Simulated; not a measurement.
# Co2C2O6, a composed functional: a self-consistent calculation at fixed positions

Program: an electronic-structure code (development build), plane waves with its own PAW datasets. The cell is disordered. It was generated, and needn't be a real material.

## Input

Lengths are in Å, energies in eV and positions fractional. Keys for the starting density, mixing and convergence are left out.

```yaml
crystal:
  lattice:
    - [5.332643, -0.301297, -0.460992]
    - [-0.791277, 4.691522, 0.496322]
    - [-0.645308, 1.368253, 4.364902]
  atoms:
    - { symbol: Co, position: [0.647655, 0.095161, 0.355946] }
    - { symbol: Co, position: [0.920129, 0.781843, 0.972118] }
    - { symbol: C, position: [0.257753, 0.303689, 0.991697] }
    - { symbol: C, position: [0.656021, 0.287079, 0.778286] }
    - { symbol: O, position: [0.204314, 0.897553, 0.402137] }
    - { symbol: O, position: [0.090719, 0.317977, 0.32906] }
    - { symbol: O, position: [0.87375, 0.658824, 0.511151] }
    - { symbol: O, position: [0.460513, 0.729168, 0.816201] }
    - { symbol: O, position: [0.289228, 0.07668, 0.725563] }
    - { symbol: O, position: [0.393549, 0.565749, 0.477214] }
kpoints:
  mp_grid: { grid: [4, 4, 4], shift: [0.0, 0.5, 0.0] }
magnetization:
  spin_polarized: false
scf:
  occupations: { method: fermi_dirac, width: 0.0637 }
  lower_state_search: "off"
hamiltonian:
  pseudopotentials: { kind: paw }
  xc: { exchange: { b88: 0.46, rpbe: 0.54 }, correlation: pbe }
basis:
  ecutwfc: 420
```

## Result

- Free energy: -14147.8462 eV per cell, -1414.7846 eV per atom (its zero depends on the PAW datasets)
- Energy extrapolated to zero smearing: -14147.7551 eV per cell
- Valence electrons: 78
- k-points at the start of the run: 32
- Spin: not polarised

Electrons near each atom are the smooth valence density's integral over a sphere (radii in Å: Co 1.39, C 1.06, O 0.95). The spheres may overlap, only waves up to 11 Å⁻¹ are summed, and the values aren't ionic charges.

| Atom | Electrons |
|---|---|
| Co 1 | 15.96 |
| Co 2 | 15.87 |
| C 3 | 3.02 |
| C 4 | 3.08 |
| O 5 | 5.31 |
| O 6 | 5.32 |
| O 7 | 5.33 |
| O 8 | 5.31 |
| O 9 | 5.33 |
| O 10 | 5.27 |

Long-wave Fourier components of the smooth valence density, as the integral over the cell of the density times exp(-iG·r), in electrons:

| h k l | d, Å | Re | Im |
|---|---|---|---|
| 1 0 0 | 5.151 | 1.35 | 4.81 |
| 0 1 0 | 4.311 | 11.4 | 7.87 |
| 0 0 1 | 4.155 | -6.67 | -3.91 |
| 0 1 1 | 3.793 | -11.5 | 5.66 |
| 1 -1 0 | 3.577 | -0.61 | -7.09 |
| 1 -1 -1 | 3.562 | 6.22 | -18.6 |
| 1 0 -1 | 3.523 | 6.33 | 3.92 |
| 1 1 0 | 3.089 | -5.86 | 16.0 |
| 1 0 1 | 3.006 | 16.3 | 0.86 |
| 1 1 1 | 2.716 | 5.38 | 5.16 |
| 2 0 0 | 2.575 | -0.12 | 2.80 |
| 0 1 -1 | 2.549 | 7.61 | 14.5 |
| 2 -1 -1 | 2.473 | 9.94 | 5.22 |
| 2 -1 0 | 2.371 | 15.5 | -21.6 |

This state isn't known to be the ground state. Spin polarisation was switched off, and a magnetic state may lie much lower.
